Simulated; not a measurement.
# Ag8Sc4, PBE: a self-consistent calculation at fixed positions

Program: an electronic-structure code (development build), plane waves with its own PAW datasets. The cell is a known structure type with other elements put in, then strained and with its atoms displaced. It was generated, and needn't be a real material.

## Input

Lengths are in Å, energies in eV and positions fractional. Keys for the starting density, mixing and convergence are left out.

```yaml
crystal:
  lattice:
    - [-5.356523, -0.044119, 0.013696]
    - [2.655114, 0.032936, 9.153636]
    - [2.717731, 4.865124, -0.001091]
  atoms:
    - { symbol: Ag, position: [0.050221, 0.096336, 0.252624] }
    - { symbol: Ag, position: [0.1982, 0.407764, 0.261785] }
    - { symbol: Ag, position: [0.960581, 0.903018, 0.771295] }
    - { symbol: Ag, position: [0.785032, 0.578376, 0.756538] }
    - { symbol: Ag, position: [0.459582, 0.250273, 0.90846] }
    - { symbol: Ag, position: [0.768254, 0.23848, 0.594395] }
    - { symbol: Ag, position: [0.546151, 0.757982, 0.084046] }
    - { symbol: Ag, position: [0.201386, 0.747755, 0.401235] }
    - { symbol: Sc, position: [0.491447, 0.985532, 0.260831] }
    - { symbol: Sc, position: [0.7752, 0.508526, 0.242376] }
    - { symbol: Sc, position: [0.480508, 0.004574, 0.739513] }
    - { symbol: Sc, position: [0.247026, 0.493074, 0.750377] }
kpoints:
  mp_grid: { grid: [4, 2, 4], shift: [0.0, 0.5, 0.0] }
magnetization:
  spin_polarized: false
scf:
  occupations: { method: fermi_dirac }
  lower_state_search: "off"
hamiltonian:
  pseudopotentials: { kind: paw }
  xc: pbe
basis:
  ecutwfc: 420
```

## Result

- Free energy: -69264.1998 eV per cell, -5772.0167 eV per atom (its zero depends on the PAW datasets)
- Energy extrapolated to zero smearing: -69264.0664 eV per cell
- Valence electrons: 196
- k-points at the start of the run: 16
- Spin: not polarised

Electrons near each atom are the smooth valence density's integral over a sphere (radii in Å: Ag 1.40, Sc 1.40). The spheres may overlap, only waves up to 11 Å⁻¹ are summed, and the values aren't ionic charges.

| Atom | Electrons |
|---|---|
| Ag 1 | 18.06 |
| Ag 2 | 18.07 |
| Ag 3 | 18.06 |
| Ag 4 | 18.08 |
| Ag 5 | 18.09 |
| Ag 6 | 18.08 |
| Ag 7 | 18.09 |
| Ag 8 | 18.13 |
| Sc 9 | 9.78 |
| Sc 10 | 9.79 |
| Sc 11 | 9.79 |
| Sc 12 | 9.75 |

Long-wave Fourier components of the smooth valence density, as its integral over the cell times exp(-iG·r), in electrons:

| h k l | d, Å | Re | Im |
|---|---|---|---|
| 0 1 0 | 9.160 | 0.55 | -0.54 |
| 0 0 1 | 4.843 | 1.59 | 0.18 |
| 0 2 0 | 4.580 | -3.55 | 1.12 |
| 1 0 -1 | 4.574 | 6.41 | 7.62 |
| 1 -1 -1 | 4.567 | -2.69 | -2.60 |
| 1 0 0 | 4.518 | -0.20 | -0.99 |
| 1 -1 0 | 4.505 | -2.04 | -3.43 |
| 0 1 1 | 4.285 | 2.50 | 2.32 |
| 0 1 -1 | 4.277 | -1.95 | 3.28 |
| 1 1 -1 | 3.740 | 1.19 | -7.09 |
| 1 -2 -1 | 3.728 | 0.05 | 1.25 |
| 1 1 0 | 3.712 | 0.40 | 0.08 |
| 1 -2 0 | 3.692 | 2.25 | 0.56 |
| 0 2 1 | 3.332 | -0.78 | 5.45 |

This state isn't known to be the ground state.
